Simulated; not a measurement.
# La2B6Mo2, PBE: a self-consistent calculation at fixed positions

Program: an electronic-structure code (development build), plane waves with its own PAW datasets. The cell is a known structure type with other elements put in, then strained and with its atoms displaced. It was generated, and needn't be a real material.

## Input

Lengths are in Å, energies in eV and positions fractional. Keys for the starting density, mixing and convergence are left out.

```yaml
crystal:
  lattice:
    - [6.973433, -0.045632, 0.043434]
    - [-0.021178, 3.307729, -0.006933]
    - [-1.08052, -0.004337, 5.583876]
  atoms:
    - { symbol: La, position: [0.299227, 0.238993, 0.831894] }
    - { symbol: La, position: [0.695908, 0.765538, 0.197338] }
    - { symbol: B, position: [0.004274, 0.268314, 0.418547] }
    - { symbol: B, position: [0.012738, 0.728301, 0.577298] }
    - { symbol: Mo, position: [0.767535, 0.235568, 0.683162] }
    - { symbol: Mo, position: [0.237501, 0.731137, 0.301059] }
    - { symbol: B, position: [0.990376, 0.213882, 0.101356] }
    - { symbol: B, position: [0.014212, 0.752096, 0.913145] }
    - { symbol: B, position: [0.465394, 0.266163, 0.386942] }
    - { symbol: B, position: [0.507083, 0.747189, 0.588795] }
kpoints:
  mp_grid: { grid: [3, 5, 3], shift: [0.0, 0.5, 0.5] }
magnetization:
  spin_polarized: false
scf:
  occupations: { method: fermi_dirac }
  lower_state_search: "off"
hamiltonian:
  pseudopotentials: { kind: paw }
  xc: pbe
basis:
  ecutwfc: 420
```

## Result

- Free energy: -23350.1767 eV per cell, -2335.0177 eV per atom (its zero depends on the PAW datasets)
- Energy extrapolated to zero smearing: -23350.1086 eV per cell
- Valence electrons: 68
- k-points at the start of the run: 23
- Spin: not polarised

Electrons near each atom are the smooth valence density's integral over a sphere (radii in Å: La 1.40, B 1.15, Mo 1.40). The spheres may overlap, only waves up to 11 Å⁻¹ are summed, and the values aren't ionic charges.

| Atom | Electrons |
|---|---|
| La 1 | 8.48 |
| La 2 | 8.49 |
| B 3 | 3.09 |
| B 4 | 3.02 |
| Mo 5 | 12.59 |
| Mo 6 | 12.84 |
| B 7 | 2.95 |
| B 8 | 2.89 |
| B 9 | 2.95 |
| B 10 | 2.88 |

Long-wave Fourier components of the smooth valence density, as its integral over the cell times exp(-iG·r), in electrons:

| h k l | d, Å | Re | Im |
|---|---|---|---|
| 1 0 0 | 6.854 | 1.88 | -0.93 |
| 0 0 1 | 5.590 | -6.03 | -1.57 |
| 1 0 -1 | 4.785 | 8.69 | -2.42 |
| 1 0 1 | 3.988 | -7.08 | -0.94 |
| 2 0 0 | 3.427 | -15.5 | 0.42 |
| 0 1 0 | 3.308 | 0.32 | 0.03 |
| 2 0 -1 | 3.195 | 7.16 | -0.37 |
| 1 -1 0 | 2.995 | -7.66 | 2.19 |
| 1 1 0 | 2.963 | 7.52 | 1.38 |
| 0 1 -1 | 2.852 | -15.0 | -1.21 |
| 0 1 1 | 2.842 | 16.8 | 1.24 |
| 0 0 2 | 2.795 | -12.1 | -0.11 |
| 1 0 -2 | 2.773 | -12.4 | 0.54 |
| 1 -1 -1 | 2.728 | 5.05 | -0.81 |

This state isn't known to be the ground state.
